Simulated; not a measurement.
# P2Pd2Eu, PBE: a self-consistent calculation at fixed positions

Program: an electronic-structure code (development build), plane waves with its own PAW datasets. The cell is a crystal's, with a point defect. It was generated, and needn't be a real material.

## Input

Lengths are in Å, energies in eV and positions fractional. Keys for the starting density, mixing and convergence are left out.

```yaml
crystal:
  lattice:
    - [0.030591, 4.402194, 0.028563]
    - [4.330468, 0.030591, 0.050065]
    - [2.123163, 2.183664, -4.988925]
  atoms:
    - { symbol: P, position: [0.405257, 0.364153, 0.192602] }
    - { symbol: Pd, position: [0.60896, 0.566646, 0.815204] }
    - { symbol: P, position: [0.697285, 0.232432, 0.519799] }
    - { symbol: Pd, position: [0.200537, 0.660916, 0.548676] }
    - { symbol: Eu, position: [0.964998, 0.008871, 0.016304] }
kpoints:
  mp_grid: { grid: [5, 5, 4], shift: [0.5, 0.0, 0.5] }
magnetization:
  spin_polarized: false
scf:
  occupations: { method: fermi_dirac }
  lower_state_search: "off"
hamiltonian:
  pseudopotentials: { kind: paw }
  xc: pbe
basis:
  ecutwfc: 420
```

## Result

- Free energy: -24218.2607 eV per cell, -4843.6521 eV per atom (its zero depends on the PAW datasets)
- Energy extrapolated to zero smearing: -24217.8055 eV per cell
- Valence electrons: 63
- k-points at the start of the run: 50
- Spin: not polarised

Electrons near each atom are the smooth valence density's integral over a sphere (radii in Å: P 1.39, Pd 1.40, Eu 1.40). The spheres may overlap, only waves up to 11 Å⁻¹ are summed, and the values aren't ionic charges.

| Atom | Electrons |
|---|---|
| P 1 | 5.48 |
| Pd 2 | 17.94 |
| P 3 | 4.29 |
| Pd 4 | 17.30 |
| Eu 5 | 14.71 |

Long-wave Fourier components of the smooth valence density, as its integral over the cell times exp(-iG·r), in electrons:

| h k l | d, Å | Re | Im |
|---|---|---|---|
| 0 0 1 | 5.027 | 2.63 | 14.4 |
| 1 0 0 | 4.051 | 1.88 | -0.84 |
| 1 0 1 | 4.013 | -2.35 | 7.94 |
| 0 1 0 | 4.010 | -9.85 | 11.9 |
| 0 1 1 | 3.944 | 2.33 | -21.0 |
| 1 1 1 | 3.108 | 11.7 | -5.30 |
| 1 -1 0 | 3.066 | 9.23 | 1.63 |
| 1 0 -1 | 2.683 | 5.65 | 19.1 |
| 0 1 -1 | 2.680 | 16.9 | 4.23 |
| 1 1 0 | 2.674 | 21.4 | 1.94 |
| 1 0 2 | 2.650 | 6.19 | -17.7 |
| 1 -1 1 | 2.626 | 24.9 | 2.90 |
| 0 1 2 | 2.621 | 11.7 | -1.58 |
| 1 1 2 | 2.614 | 23.8 | 11.2 |

This state isn't known to be the ground state.
